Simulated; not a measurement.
# YSbNi, HSE06: a self-consistent calculation at fixed positions

Program: an electronic-structure code (development build), plane waves with its own PAW datasets. The cell matches entry 1523479 of the Crystallography Open Database, at 1.036 times its volume per atom.

## Input

Lengths are in Å, energies in eV and positions fractional. Keys for the starting density, mixing and convergence are left out.

```yaml
crystal:
  lattice:
    - [0.0, 3.19308697, 3.19308697]
    - [3.19308697, 0.0, 3.19308697]
    - [3.19308697, 3.19308697, 0.0]
  atoms:
    - { symbol: "Y", position: [0.5, 0.5, 0.5], spin: 0.0 }
    - { symbol: Sb, position: [0.0, 0.0, 0.0], spin: 0.0 }
    - { symbol: Ni, position: [0.25, 0.25, 0.25], spin: 2.0 }
kpoints:
  mp_grid: { grid: [3, 3, 3], shift: [0, 0, 0] }
magnetization:
  spin_polarized: true
scf:
  occupations: { method: cold, width: 0.0336 }
hamiltonian:
  pseudopotentials: { kind: paw }
  xc: hse06
basis:
  ecutwfc: 420
```

## Result

The hybrid ran on the mesh above. Its free energy and density were then corrected to a 5×5×5 mesh, by adding the change that a PBE run showed between the two meshes.

- Free energy: -16180.6700 eV per cell, -5393.5567 eV per atom (its zero depends on the PAW datasets)
- Valence electrons: 44
- k-points at the start of the run: 4
- Spin: collinear, with every site's spin moment under 0.01 μB

Electrons near each atom are the smooth valence density's integral over a sphere (radii in Å: Y 1.40, Sb 1.40, Ni 1.38). The spheres may overlap, only waves up to 11 Å⁻¹ are summed, and the values aren't ionic charges.

| Atom | Electrons |
|---|---|
| Y 1 | 8.91 |
| Sb 2 | 13.24 |
| Ni 3 | 17.79 |

Long-wave Fourier components of the smooth valence density, as its integral over the cell times exp(-iG·r), in electrons:

| h k l | d, Å | Re | Im |
|---|---|---|---|
| 0 1 0 | 3.687 | 3.93 | -15.0 |
| 1 0 0 | 3.687 | 3.93 | -15.0 |
| 0 0 1 | 3.687 | 3.93 | -15.0 |
| 1 1 1 | 3.687 | 3.93 | 15.0 |
| 0 1 1 | 3.193 | 0.82 | 0.00 |
| 1 0 1 | 3.193 | 0.82 | 0.00 |
| 1 1 0 | 3.193 | 0.82 | 0.00 |
| 0 1 -1 | 2.258 | 21.8 | 0.00 |
| 1 0 -1 | 2.258 | 21.8 | 0.00 |
| 1 2 1 | 2.258 | 21.8 | 0.00 |
| 1 -1 0 | 2.258 | 21.8 | 0.00 |
| 2 1 1 | 2.258 | 21.8 | 0.00 |
| 1 1 2 | 2.258 | 21.8 | 0.00 |
| 0 1 2 | 1.925 | 2.92 | 10.1 |

This state isn't known to be the ground state.
